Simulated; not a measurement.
# Pt5AsAl, a composed functional: a self-consistent calculation at fixed positions

Program: an electronic-structure code (development build), plane waves with its own PAW datasets. The cell is a known structure type with other elements put in, at an estimated volume. It was generated, and needn't be a real material.

## Input

Lengths are in Å, energies in eV and positions fractional. Keys for the starting density, mixing and convergence are left out.

```yaml
crystal:
  lattice:
    - [3.941943, 0.0, 0.0]
    - [0.0, 3.941943, 0.0]
    - [0.0, 0.0, 7.112004]
  atoms:
    - { symbol: Pt, position: [0.0, 0.5, 0.27938] }
    - { symbol: Pt, position: [0.5, 0.0, 0.27938] }
    - { symbol: Pt, position: [0.0, 0.5, 0.72062] }
    - { symbol: Pt, position: [0.5, 0.0, 0.72062] }
    - { symbol: Pt, position: [0.0, 0.0, 0.0] }
    - { symbol: As, position: [0.0, 0.0, 0.5] }
    - { symbol: Al, position: [0.5, 0.5, 0.0] }
kpoints:
  mp_grid: { grid: [3, 3, 2], shift: [0, 0, 0] }
magnetization:
  spin_polarized: false
scf:
  occupations: { method: fermi_dirac }
hamiltonian:
  pseudopotentials: { kind: paw }
  xc:
    exchange: pbe
    correlation: pbe
    exx: { coeff: 0.142, omega: 0.204 }
basis:
  ecutwfc: 420
```

## Result

The hybrid ran on the mesh above. Its free energy and density were then corrected to a 5×5×3 mesh, by adding the change that a PBE run showed between the two meshes.

- Free energy: -68019.7488 eV per cell, -9717.1070 eV per atom (its zero depends on the PAW datasets)
- Valence electrons: 108
- k-points at the start of the run: 6
- Spin: not polarised

Electrons near each atom are the smooth valence density's integral over a sphere (radii in Å: Pt 1.40, As 1.40, Al 1.40). The spheres may overlap, only waves up to 11 Å⁻¹ are summed, and the values aren't ionic charges.

| Atom | Electrons |
|---|---|
| Pt 1 | 17.15 |
| Pt 2 | 17.15 |
| Pt 3 | 17.15 |
| Pt 4 | 17.15 |
| Pt 5 | 17.10 |
| As 6 | 14.65 |
| Al 7 | 2.11 |

Long-wave Fourier components of the smooth valence density, as its integral over the cell times exp(-iG·r), in electrons:

| h k l | d, Å | Re | Im |
|---|---|---|---|
| 0 0 1 | 7.112 | -7.16 | 0.00 |
| 0 1 0 | 3.942 | 23.7 | 0.00 |
| 1 0 0 | 3.942 | 23.7 | 0.00 |
| 0 0 2 | 3.556 | -22.1 | 0.00 |
| 0 1 1 | 3.448 | 0.64 | 0.00 |
| 0 1 -1 | 3.448 | 0.64 | 0.00 |
| 1 0 1 | 3.448 | 0.64 | 0.00 |
| 1 0 -1 | 3.448 | 0.64 | 0.00 |
| 1 1 0 | 2.787 | -20.5 | 0.00 |
| 1 -1 0 | 2.787 | -20.5 | 0.00 |
| 0 1 2 | 2.640 | 18.5 | 0.00 |
| 0 1 -2 | 2.640 | 18.5 | 0.00 |
| 1 0 2 | 2.640 | 18.5 | 0.00 |
| 1 0 -2 | 2.640 | 18.5 | 0.00 |

This state isn't known to be the ground state.
